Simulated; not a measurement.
# P6Sr2, r2SCAN: a self-consistent calculation at fixed positions

Program: an electronic-structure code (development build), plane waves with its own PAW datasets. The cell matches entry 1531295 of the Crystallography Open Database, at 1.006 times its volume per atom.

## Input

Lengths are in Å, energies in eV and positions fractional. Keys for the starting density, mixing and convergence are left out.

```yaml
crystal:
  lattice:
    - [4.607907, 3.65066, 0.0]
    - [4.607907, -3.65066, 0.0]
    - [2.268469, 0.0, -5.229591]
  atoms:
    - { symbol: P, position: [0.0105, 0.0105, 0.6906] }
    - { symbol: P, position: [0.9895, 0.9895, 0.3094] }
    - { symbol: Sr, position: [0.3382, 0.3382, 0.8523] }
    - { symbol: Sr, position: [0.6618, 0.6618, 0.1477] }
    - { symbol: P, position: [0.3964, 0.8844, 0.6795] }
    - { symbol: P, position: [0.1156, 0.6036, 0.3205] }
    - { symbol: P, position: [0.6036, 0.1156, 0.3205] }
    - { symbol: P, position: [0.8844, 0.3964, 0.6795] }
kpoints:
  mp_grid: { grid: [3, 3, 4], shift: [0.5, 0.5, 0.5] }
magnetization:
  spin_polarized: false
scf:
  occupations: { method: fermi_dirac }
  lower_state_search: "off"
hamiltonian:
  pseudopotentials: { kind: paw }
  xc: r2scan
basis:
  ecutwfc: 500
```

## Result

- Free energy: -11671.4644 eV per cell, -1458.9331 eV per atom (its zero depends on the PAW datasets)
- Energy extrapolated to zero smearing: -11671.4616 eV per cell
- Valence electrons: 50
- k-points at the start of the run: 12
- Spin: not polarised

Electrons near each atom are the smooth valence density's integral over a sphere (radii in Å: P 1.39, Sr 1.40). The spheres may overlap, only waves up to 11 Å⁻¹ are summed, and the values aren't ionic charges.

| Atom | Electrons |
|---|---|
| P 1 | 4.79 |
| P 2 | 4.79 |
| Sr 3 | 8.05 |
| Sr 4 | 8.05 |
| P 5 | 4.71 |
| P 6 | 4.71 |
| P 7 | 4.71 |
| P 8 | 4.71 |

Long-wave Fourier components of the smooth valence density, as its integral over the cell times exp(-iG·r), in electrons:

| h k l | d, Å | Re | Im |
|---|---|---|---|
| 0 1 0 | 5.526 | -0.98 | 0.00 |
| 1 0 0 | 5.526 | -0.98 | 0.00 |
| 0 0 1 | 5.230 | 0.10 | 0.00 |
| 0 1 1 | 4.415 | 2.86 | 0.00 |
| 1 0 1 | 4.415 | 2.86 | 0.00 |
| 1 1 0 | 4.227 | -2.09 | 0.00 |
| 1 1 1 | 4.206 | -2.35 | 0.00 |
| 1 -1 0 | 3.651 | 6.10 | 0.00 |
| 0 1 -1 | 3.384 | -11.9 | 0.00 |
| 1 0 -1 | 3.384 | -11.9 | 0.00 |
| 1 -1 1 | 2.993 | 7.34 | 0.00 |
| 1 -1 -1 | 2.993 | 7.34 | 0.00 |
| 1 2 1 | 2.804 | 4.68 | 0.00 |
| 2 1 1 | 2.804 | 4.68 | 0.00 |

This state isn't known to be the ground state.
